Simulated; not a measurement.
# Co2N4C2, PBE: a self-consistent calculation at fixed positions

Program: an electronic-structure code (development build), plane waves with its own PAW datasets. The cell matches entry 4307548 of the Crystallography Open Database, at 0.986 times its volume per atom.

## Input

Lengths are in Å, energies in eV and positions fractional. Keys for the starting density, mixing and convergence are left out.

```yaml
crystal:
  lattice:
    - [1.598827, 2.769246, 0.0]
    - [-1.598827, 2.769246, 0.0]
    - [0.0, 0.0, 9.34554]
  atoms:
    - { symbol: Co, position: [0.0, 0.0, 0.5] }
    - { symbol: Co, position: [0.0, 0.0, 0.0] }
    - { symbol: "N", position: [0.6667, 0.6666, 0.3805] }
    - { symbol: "N", position: [0.3334, 0.3333, 0.8805] }
    - { symbol: "N", position: [0.6667, 0.6666, 0.1195] }
    - { symbol: "N", position: [0.3333, 0.3333, 0.6195] }
    - { symbol: C, position: [0.6667, 0.6666, 0.25] }
    - { symbol: C, position: [0.3334, 0.3333, 0.75] }
kpoints:
  mp_grid: { grid: [6, 6, 2], shift: [0.0, 0.0, 0.0] }
magnetization:
  spin_polarized: false
scf:
  occupations: { method: fermi_dirac }
  lower_state_search: "off"
hamiltonian:
  pseudopotentials: { kind: paw }
  xc: pbe
basis:
  ecutwfc: 420
```

## Result

- Free energy: -12286.9899 eV per cell, -1535.8737 eV per atom (its zero depends on the PAW datasets)
- Energy extrapolated to zero smearing: -12286.9170 eV per cell
- Valence electrons: 62
- k-points at the start of the run: 40
- Spin: not polarised

Electrons near each atom are the smooth valence density's integral over a sphere (radii in Å: Co 1.39, N 1.02, C 1.06). The spheres may overlap, only waves up to 11 Å⁻¹ are summed, and the values aren't ionic charges.

| Atom | Electrons |
|---|---|
| Co 1 | 16.56 |
| Co 2 | 16.56 |
| N 3 | 5.34 |
| N 4 | 5.34 |
| N 5 | 5.34 |
| N 6 | 5.34 |
| C 7 | 5.29 |
| C 8 | 5.29 |

Long-wave Fourier components of the smooth valence density, as the integral over the cell of the density times exp(-iG·r), in electrons:

| h k l | d, Å | Re | Im |
|---|---|---|---|
| 0 0 2 | 4.673 | 24.7 | 0.00 |
| 0 1 0 | 2.769 | 15.7 | 0.00 |
| 1 0 0 | 2.769 | 15.8 | 0.00 |
| 1 1 0 | 2.769 | 15.8 | 0.00 |
| 0 1 1 | 2.655 | 10.4 | 0.00 |
| 0 1 -1 | 2.655 | -10.4 | 0.00 |
| 1 0 1 | 2.655 | 10.4 | 0.00 |
| 1 0 -1 | 2.655 | -10.4 | 0.00 |
| 1 1 1 | 2.655 | -10.4 | 0.00 |
| 1 1 -1 | 2.655 | 10.4 | 0.00 |
| 0 1 2 | 2.382 | 23.2 | 0.00 |
| 0 1 -2 | 2.382 | 23.2 | 0.00 |
| 1 0 2 | 2.382 | 23.2 | 0.00 |
| 1 0 -2 | 2.382 | 23.2 | 0.00 |

This state isn't known to be the ground state. Spin polarisation was switched off, and a magnetic state may lie much lower.
